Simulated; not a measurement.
# S4GeHgCu2, a composed functional: a self-consistent calculation at fixed positions

Program: an electronic-structure code (development build), plane waves with its own PAW datasets. The cell is strained, with displaced atoms. It was generated, and needn't be a real material.

## Input

Lengths are in Å, energies in eV and positions fractional. Keys for the starting density, mixing and convergence are left out.

```yaml
crystal:
  lattice:
    - [0.013026, 5.547075, 0.157097]
    - [5.624993, 0.013026, -0.062678]
    - [2.879219, 2.629142, -5.157703]
  atoms:
    - { symbol: S, position: [0.394047, 0.402528, 0.745417] }
    - { symbol: S, position: [0.597679, 0.146592, 0.276388] }
    - { symbol: S, position: [0.859278, 0.86685, 0.735289] }
    - { symbol: S, position: [0.152041, 0.59344, 0.264197] }
    - { symbol: Ge, position: [0.48838, 0.493579, 0.997581] }
    - { symbol: Hg, position: [0.001061, 0.014746, 0.994186] }
    - { symbol: Cu, position: [0.744048, 0.248461, 0.496508] }
    - { symbol: Cu, position: [0.256003, 0.724416, 0.513701] }
kpoints:
  mp_grid: { grid: [4, 4, 4], shift: [0.0, 0.5, 0.5] }
magnetization:
  spin_polarized: false
scf:
  occupations: { method: fermi_dirac }
  lower_state_search: "off"
hamiltonian:
  pseudopotentials: { kind: paw }
  xc: { exchange: rpw86, correlation: lyp }
basis:
  ecutwfc: 420
```

## Result

- Free energy: -35185.9231 eV per cell, -4398.2404 eV per atom (its zero depends on the PAW datasets)
- Energy extrapolated to zero smearing: -35185.9198 eV per cell
- Valence electrons: 96
- k-points at the start of the run: 32
- Spin: not polarised

Electrons near each atom are the smooth valence density's integral over a sphere (radii in Å: S 1.32, Ge 1.40, Hg 1.40, Cu 1.40). The spheres may overlap, only waves up to 11 Å⁻¹ are summed, and the values aren't ionic charges.

| Atom | Electrons |
|---|---|
| S 1 | 5.64 |
| S 2 | 5.50 |
| S 3 | 5.41 |
| S 4 | 5.44 |
| Ge 5 | 13.29 |
| Hg 6 | 18.59 |
| Cu 7 | 18.76 |
| Cu 8 | 18.73 |

Long-wave Fourier components of the smooth valence density, as its integral over the cell times exp(-iG·r), in electrons:

| h k l | d, Å | Re | Im |
|---|---|---|---|
| 0 0 1 | 5.197 | -7.29 | 1.92 |
| 1 0 0 | 5.010 | 1.74 | -1.33 |
| 0 1 1 | 4.995 | 3.37 | -1.01 |
| 0 1 0 | 4.900 | 0.41 | -2.52 |
| 1 0 1 | 4.777 | 6.22 | -0.61 |
| 1 1 1 | 3.958 | -6.32 | -1.89 |
| 1 -1 0 | 3.936 | -5.81 | 4.97 |
| 1 -1 -1 | 3.227 | 53.6 | -12.2 |
| 1 1 0 | 3.187 | 52.9 | 13.9 |
| 1 1 2 | 3.112 | 51.1 | -9.19 |
| 1 -1 1 | 3.055 | 51.2 | 9.15 |
| 1 0 -1 | 3.017 | 3.66 | -1.51 |
| 0 1 2 | 2.981 | 5.66 | -0.84 |
| 0 1 -1 | 2.920 | 7.24 | -1.50 |

This state isn't known to be the ground state.
